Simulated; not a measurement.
# Sr4O6Cl2In2, a composed functional: a self-consistent calculation at fixed positions

Program: an electronic-structure code (development build), plane waves with its own PAW datasets. The cell is a known structure type with other elements put in, at an estimated volume. It was generated, and needn't be a real material.

## Input

Lengths are in Å, energies in eV and positions fractional. Keys for the starting density, mixing and convergence are left out.

```yaml
crystal:
  lattice:
    - [3.947191, 0.0, 0.0]
    - [0.0, 3.947191, 0.0]
    - [0.0, 0.0, 15.141875]
  atoms:
    - { symbol: Sr, position: [0.25, 0.25, 0.34372] }
    - { symbol: Sr, position: [0.75, 0.75, 0.65628] }
    - { symbol: O, position: [0.75, 0.25, 0.2311] }
    - { symbol: O, position: [0.25, 0.75, 0.2311] }
    - { symbol: O, position: [0.25, 0.75, 0.7689] }
    - { symbol: O, position: [0.75, 0.25, 0.7689] }
    - { symbol: Cl, position: [0.75, 0.75, 0.4264] }
    - { symbol: Cl, position: [0.25, 0.25, 0.5736] }
    - { symbol: O, position: [0.75, 0.75, 0.0734] }
    - { symbol: O, position: [0.25, 0.25, 0.9266] }
    - { symbol: Sr, position: [0.25, 0.25, 0.09083] }
    - { symbol: Sr, position: [0.75, 0.75, 0.90917] }
    - { symbol: In, position: [0.75, 0.75, 0.2103] }
    - { symbol: In, position: [0.25, 0.25, 0.7897] }
kpoints:
  mp_grid: { grid: [5, 5, 2], shift: [0.0, 0.0, 0.5] }
magnetization:
  spin_polarized: false
scf:
  occupations: { method: fermi_dirac, width: 0.0177 }
  lower_state_search: "off"
hamiltonian:
  pseudopotentials: { kind: paw }
  xc: { exchange: { slater: 0.25, rpbe: 0.75 }, correlation: lda }
basis:
  ecutwfc: 420
```

## Result

- Free energy: -31067.1322 eV per cell, -2219.0809 eV per atom (its zero depends on the PAW datasets)
- Energy extrapolated to zero smearing: -31067.1322 eV per cell
- Valence electrons: 116
- k-points at the start of the run: 6
- Spin: not polarised

Electrons near each atom are the smooth valence density's integral over a sphere (radii in Å: Sr 1.40, O 0.95, Cl 1.28, In 1.40). The spheres may overlap, only waves up to 11 Å⁻¹ are summed, and the values aren't ionic charges.

| Atom | Electrons |
|---|---|
| Sr 1 | 8.06 |
| Sr 2 | 8.06 |
| O 3 | 5.81 |
| O 4 | 5.81 |
| O 5 | 5.81 |
| O 6 | 5.81 |
| Cl 7 | 6.29 |
| Cl 8 | 6.29 |
| O 9 | 5.68 |
| O 10 | 5.68 |
| Sr 11 | 8.04 |
| Sr 12 | 8.04 |
| In 13 | 12.27 |
| In 14 | 12.27 |

Long-wave Fourier components of the smooth valence density, as its integral over the cell times exp(-iG·r), in electrons:

| h k l | d, Å | Re | Im |
|---|---|---|---|
| 0 0 1 | 15.142 | 13.0 | 0.00 |
| 0 0 2 | 7.571 | -27.9 | 0.00 |
| 0 0 3 | 5.047 | -9.70 | 0.00 |
| 0 1 1 | 3.820 | 9.86 | 0.00 |
| 0 1 -1 | 3.820 | -9.86 | 0.00 |
| 1 0 1 | 3.820 | 9.86 | 0.00 |
| 1 0 -1 | 3.820 | -9.86 | 0.00 |
| 0 0 4 | 3.785 | 6.83 | 0.00 |
| 0 1 2 | 3.500 | 9.37 | 0.00 |
| 0 1 -2 | 3.500 | -9.37 | 0.00 |
| 1 0 2 | 3.500 | 9.37 | 0.00 |
| 1 0 -2 | 3.500 | -9.37 | 0.00 |
| 0 1 3 | 3.109 | -6.12 | 0.00 |
| 0 1 -3 | 3.109 | 6.12 | 0.00 |

This state isn't known to be the ground state.
